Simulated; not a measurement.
# Ir3LaB, PBE: a self-consistent calculation at fixed positions

Program: an electronic-structure code (development build), plane waves with its own PAW datasets. The cell is a known structure type with other elements put in, then strained and with its atoms displaced. It was generated, and needn't be a real material.

## Input

Lengths are in Å, energies in eV and positions fractional. Keys for the starting density, mixing and convergence are left out.

```yaml
crystal:
  lattice:
    - [4.360986, -0.006654, -0.005056]
    - [-0.006654, 4.385051, -0.032545]
    - [-0.005056, -0.032545, 4.378728]
  atoms:
    - { symbol: Ir, position: [0.990077, 0.566411, 0.495584] }
    - { symbol: Ir, position: [0.458244, 0.99223, 0.496373] }
    - { symbol: Ir, position: [0.542068, 0.45005, 0.982317] }
    - { symbol: La, position: [0.01697, 0.034999, 0.001126] }
    - { symbol: B, position: [0.450009, 0.521397, 0.426283] }
kpoints:
  mp_grid: { grid: [4, 4, 4], shift: [0.0, 0.0, 0.5] }
magnetization:
  spin_polarized: false
scf:
  occupations: { method: fermi_dirac }
  lower_state_search: "off"
hamiltonian:
  pseudopotentials: { kind: paw }
  xc: pbe
basis:
  ecutwfc: 420
```

## Result

- Free energy: -42213.1328 eV per cell, -8442.6266 eV per atom (its zero depends on the PAW datasets)
- Energy extrapolated to zero smearing: -42213.0758 eV per cell
- Valence electrons: 65
- k-points at the start of the run: 32
- Spin: not polarised

Electrons near each atom are the smooth valence density's integral over a sphere (radii in Å: Ir 1.40, La 1.40, B 1.15). The spheres may overlap, only waves up to 11 Å⁻¹ are summed, and the values aren't ionic charges.

| Atom | Electrons |
|---|---|
| Ir 1 | 16.03 |
| Ir 2 | 16.01 |
| Ir 3 | 16.05 |
| La 4 | 8.44 |
| B 5 | 3.37 |

Long-wave Fourier components of the smooth valence density, as its integral over the cell times exp(-iG·r), in electrons:

| h k l | d, Å | Re | Im |
|---|---|---|---|
| 0 1 0 | 4.385 | -6.86 | 0.73 |
| 0 0 1 | 4.378 | -8.30 | -0.20 |
| 1 0 0 | 4.361 | -7.50 | -0.53 |
| 0 1 -1 | 3.122 | -5.80 | -8.64 |
| 1 -1 0 | 3.097 | -5.08 | -11.4 |
| 1 0 -1 | 3.093 | -4.25 | 5.22 |
| 1 1 0 | 3.087 | -3.73 | -0.16 |
| 1 0 1 | 3.086 | -5.38 | 4.13 |
| 0 1 1 | 3.075 | -4.64 | -9.31 |
| 1 -1 1 | 2.539 | 24.8 | 1.62 |
| 1 1 -1 | 2.538 | 25.5 | -1.81 |
| 1 -1 -1 | 2.518 | 23.4 | 0.24 |
| 1 1 1 | 2.509 | 25.2 | -0.18 |
| 0 2 0 | 2.192 | 18.9 | -1.34 |

This state isn't known to be the ground state.
